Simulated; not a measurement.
# Ru4S8Yb4, PBE: a self-consistent calculation at fixed positions

Program: an electronic-structure code (development build), plane waves with its own PAW datasets. The cell is a known structure type with other elements put in, then strained and with its atoms displaced. It was generated, and needn't be a real material.

## Input

Lengths are in Å, energies in eV and positions fractional. Keys for the starting density, mixing and convergence are left out.

```yaml
crystal:
  lattice:
    - [12.933021, -0.171885, 0.242627]
    - [-0.051084, 3.808689, 0.065948]
    - [0.114794, 0.104987, 6.133461]
  atoms:
    - { symbol: Ru, position: [0.46845, 0.226236, 0.404981] }
    - { symbol: Ru, position: [0.067666, 0.726971, 0.907079] }
    - { symbol: Ru, position: [0.951326, 0.223083, 0.100585] }
    - { symbol: Ru, position: [0.544276, 0.744192, 0.598865] }
    - { symbol: S, position: [0.287623, 0.252025, 0.222135] }
    - { symbol: S, position: [0.207899, 0.785507, 0.691116] }
    - { symbol: S, position: [0.800415, 0.255874, 0.279314] }
    - { symbol: S, position: [0.705931, 0.70619, 0.776368] }
    - { symbol: Yb, position: [0.137519, 0.254978, 0.513856] }
    - { symbol: Yb, position: [0.367, 0.747442, 0.011526] }
    - { symbol: Yb, position: [0.63165, 0.255511, 0.981911] }
    - { symbol: Yb, position: [0.87282, 0.701044, 0.486682] }
    - { symbol: S, position: [0.461423, 0.272627, 0.776963] }
    - { symbol: S, position: [0.039888, 0.793512, 0.280517] }
    - { symbol: S, position: [0.977869, 0.251906, 0.748663] }
    - { symbol: S, position: [0.522779, 0.728234, 0.251453] }
kpoints:
  mp_grid: { grid: [2, 5, 3], shift: [0.0, 0.5, 0.5] }
magnetization:
  spin_polarized: false
scf:
  occupations: { method: fermi_dirac }
  lower_state_search: "off"
hamiltonian:
  pseudopotentials: { kind: paw }
  xc: pbe
basis:
  ecutwfc: 420
```

## Result

- Free energy: -85922.9609 eV per cell, -5370.1851 eV per atom (its zero depends on the PAW datasets)
- Energy extrapolated to zero smearing: -85922.7039 eV per cell
- Valence electrons: 208
- k-points at the start of the run: 16
- Spin: not polarised

Electrons near each atom are the smooth valence density's integral over a sphere (radii in Å: Ru 1.40, S 1.32, Yb 1.40). The spheres may overlap, only waves up to 11 Å⁻¹ are summed, and the values aren't ionic charges.

| Atom | Electrons |
|---|---|
| Ru 1 | 15.66 |
| Ru 2 | 15.39 |
| Ru 3 | 15.54 |
| Ru 4 | 15.61 |
| S 5 | 5.51 |
| S 6 | 5.76 |
| S 7 | 5.67 |
| S 8 | 5.63 |
| Yb 9 | 22.53 |
| Yb 10 | 22.32 |
| Yb 11 | 22.35 |
| Yb 12 | 22.36 |
| S 13 | 5.76 |
| S 14 | 5.69 |
| S 15 | 5.77 |
| S 16 | 6.06 |

Long-wave Fourier components of the smooth valence density, as its integral over the cell times exp(-iG·r), in electrons:

| h k l | d, Å | Re | Im |
|---|---|---|---|
| 1 0 0 | 12.922 | -0.86 | -3.02 |
| 2 0 0 | 6.461 | 39.2 | -4.35 |
| 0 0 1 | 6.127 | -1.26 | 0.42 |
| 1 0 1 | 5.620 | -15.4 | -2.39 |
| 1 0 -1 | 5.457 | -17.8 | 1.10 |
| 2 0 1 | 4.533 | 23.1 | -1.75 |
| 2 0 -1 | 4.364 | -27.6 | 2.06 |
| 3 0 0 | 4.308 | -7.87 | 2.36 |
| 0 1 0 | 3.806 | -6.04 | -1.08 |
| 1 -1 0 | 3.679 | -5.42 | -4.48 |
| 1 1 0 | 3.624 | 0.90 | -5.37 |
| 3 0 1 | 3.589 | 83.7 | -5.16 |
| 3 0 -1 | 3.462 | 75.5 | -6.93 |
| 2 -1 0 | 3.320 | 36.2 | -1.60 |

This state isn't known to be the ground state.
